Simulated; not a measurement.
# Fe2S4, a composed functional: a self-consistent calculation at fixed positions

Program: an electronic-structure code (development build), plane waves with its own PAW datasets. The cell is a known structure type with other elements put in, at an estimated volume. It was generated, and needn't be a real material.

## Input

Lengths are in Å, energies in eV and positions fractional. Keys for the starting density, mixing and convergence are left out.

```yaml
crystal:
  lattice:
    - [4.611776, 0.0, 0.0]
    - [0.0, 5.549683, 0.0]
    - [0.0, 0.0, 3.438384]
  atoms:
    - { symbol: Fe, position: [0.0, 0.0, 0.0], spin: 4.0 }
    - { symbol: Fe, position: [0.5, 0.5, 0.5], spin: 4.0 }
    - { symbol: S, position: [0.2135, 0.3692, 0.0] }
    - { symbol: S, position: [0.7865, 0.6308, 0.0] }
    - { symbol: S, position: [0.7135, 0.1308, 0.5] }
    - { symbol: S, position: [0.2865, 0.8692, 0.5] }
kpoints:
  mp_grid: { grid: [2, 2, 3], shift: [0, 0, 0] }
magnetization:
  spin_polarized: true
scf:
  occupations: { method: fermi_dirac }
hamiltonian:
  pseudopotentials: { kind: paw }
  xc:
    exchange: pbe
    correlation: pbe
    exx: { coeff: 0.196, omega: 0.228 }
basis:
  ecutwfc: 420
```

## Result

The hybrid ran on the mesh above. Its free energy and density were then corrected to a 4×3×5 mesh, by adding the change that a PBE run showed between the two meshes.

- Free energy: -12570.2096 eV per cell, -2095.0349 eV per atom (its zero depends on the PAW datasets)
- Valence electrons: 56
- k-points at the start of the run: 8
- Spin: collinear, with every site's spin moment under 0.01 μB

Electrons near each atom are the smooth valence density's integral over a sphere (radii in Å: Fe 1.40, S 1.32). The spheres may overlap, only waves up to 11 Å⁻¹ are summed, and the values aren't ionic charges.

| Atom | Electrons |
|---|---|
| Fe 1 | 16.32 |
| Fe 2 | 16.32 |
| S 3 | 5.42 |
| S 4 | 5.42 |
| S 5 | 5.42 |
| S 6 | 5.42 |

Long-wave Fourier components of the smooth valence density, as its integral over the cell times exp(-iG·r), in electrons:

| h k l | d, Å | Re | Im |
|---|---|---|---|
| 1 1 0 | 3.547 | 23.0 | 0.00 |
| 1 -1 0 | 3.547 | 23.0 | 0.00 |
| 0 1 1 | 2.923 | 16.0 | 0.00 |
| 0 1 -1 | 2.923 | 16.0 | 0.00 |
| 0 2 0 | 2.775 | 21.3 | 0.00 |
| 1 0 1 | 2.757 | 23.7 | 0.00 |
| 1 0 -1 | 2.757 | 23.7 | 0.00 |
| 1 1 1 | 2.469 | -4.73 | 0.00 |
| 1 1 -1 | 2.469 | -4.73 | 0.00 |
| 1 -1 1 | 2.469 | 4.73 | 0.00 |
| 1 -1 -1 | 2.469 | 4.73 | 0.00 |
| 1 2 0 | 2.378 | 5.96 | 0.00 |
| 1 -2 0 | 2.378 | -5.96 | 0.00 |
| 2 0 0 | 2.306 | 13.9 | 0.00 |

This state isn't known to be the ground state.
